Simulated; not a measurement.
# Pb2C2O6, PBE: a self-consistent calculation at fixed positions

Program: an electronic-structure code (development build), plane waves with its own PAW datasets. The cell is a known structure type with other elements put in, at an estimated volume. It was generated, and needn't be a real material.

## Input

Lengths are in Å, energies in eV and positions fractional. Keys for the starting density, mixing and convergence are left out.

```yaml
crystal:
  lattice:
    - [2.591385, 4.48841, 0.0]
    - [-2.591385, 4.48841, 0.0]
    - [0.0, -2.99227, 5.721229]
  atoms:
    - { symbol: Pb, position: [0.0, 0.0, 0.0] }
    - { symbol: Pb, position: [0.5, 0.5, 0.5] }
    - { symbol: C, position: [0.25, 0.25, 0.75] }
    - { symbol: C, position: [0.75, 0.75, 0.25] }
    - { symbol: O, position: [0.51, 0.99, 0.75] }
    - { symbol: O, position: [0.25, 0.51, 0.75] }
    - { symbol: O, position: [0.99, 0.25, 0.75] }
    - { symbol: O, position: [0.49, 0.01, 0.25] }
    - { symbol: O, position: [0.75, 0.49, 0.25] }
    - { symbol: O, position: [0.01, 0.75, 0.25] }
kpoints:
  mp_grid: { grid: [4, 4, 3], shift: [0.0, 0.0, 0.5] }
magnetization:
  spin_polarized: false
scf:
  occupations: { method: fermi_dirac }
  lower_state_search: "off"
hamiltonian:
  pseudopotentials: { kind: paw }
  xc: pbe
basis:
  ecutwfc: 420
```

## Result

- Free energy: -27716.9837 eV per cell, -2771.6984 eV per atom (its zero depends on the PAW datasets)
- Energy extrapolated to zero smearing: -27716.9837 eV per cell
- Valence electrons: 72
- k-points at the start of the run: 17
- Spin: not polarised

Electrons near each atom are the smooth valence density's integral over a sphere (radii in Å: Pb 1.40, C 1.06, O 0.95). The spheres may overlap, only waves up to 11 Å⁻¹ are summed, and the values aren't ionic charges.

| Atom | Electrons |
|---|---|
| Pb 1 | 11.93 |
| Pb 2 | 11.93 |
| C 3 | 5.29 |
| C 4 | 5.29 |
| O 5 | 5.87 |
| O 6 | 5.87 |
| O 7 | 5.87 |
| O 8 | 5.87 |
| O 9 | 5.87 |
| O 10 | 5.87 |

Long-wave Fourier components of the smooth valence density, as its integral over the cell times exp(-iG·r), in electrons:

| h k l | d, Å | Re | Im |
|---|---|---|---|
| 1 0 -1 | 3.977 | 4.73 | 0.00 |
| 0 1 -1 | 3.977 | 4.73 | 0.00 |
| 1 1 0 | 3.977 | 4.73 | 0.00 |
| 0 1 1 | 3.102 | 27.6 | 0.00 |
| 1 0 1 | 3.102 | 27.6 | 0.00 |
| 1 1 -2 | 3.102 | 27.6 | 0.00 |
| 0 0 2 | 2.861 | -15.6 | 0.00 |
| 1 -1 0 | 2.591 | 6.99 | 0.00 |
| 2 1 -1 | 2.591 | 6.99 | 0.00 |
| 1 2 -1 | 2.591 | 6.99 | 0.00 |
| 1 -1 1 | 2.361 | -15.6 | 0.00 |
| 1 -1 -1 | 2.361 | 15.6 | 0.00 |
| 2 1 0 | 2.361 | 15.6 | 0.00 |
| 2 1 -2 | 2.361 | -15.6 | 0.00 |

This state isn't known to be the ground state.
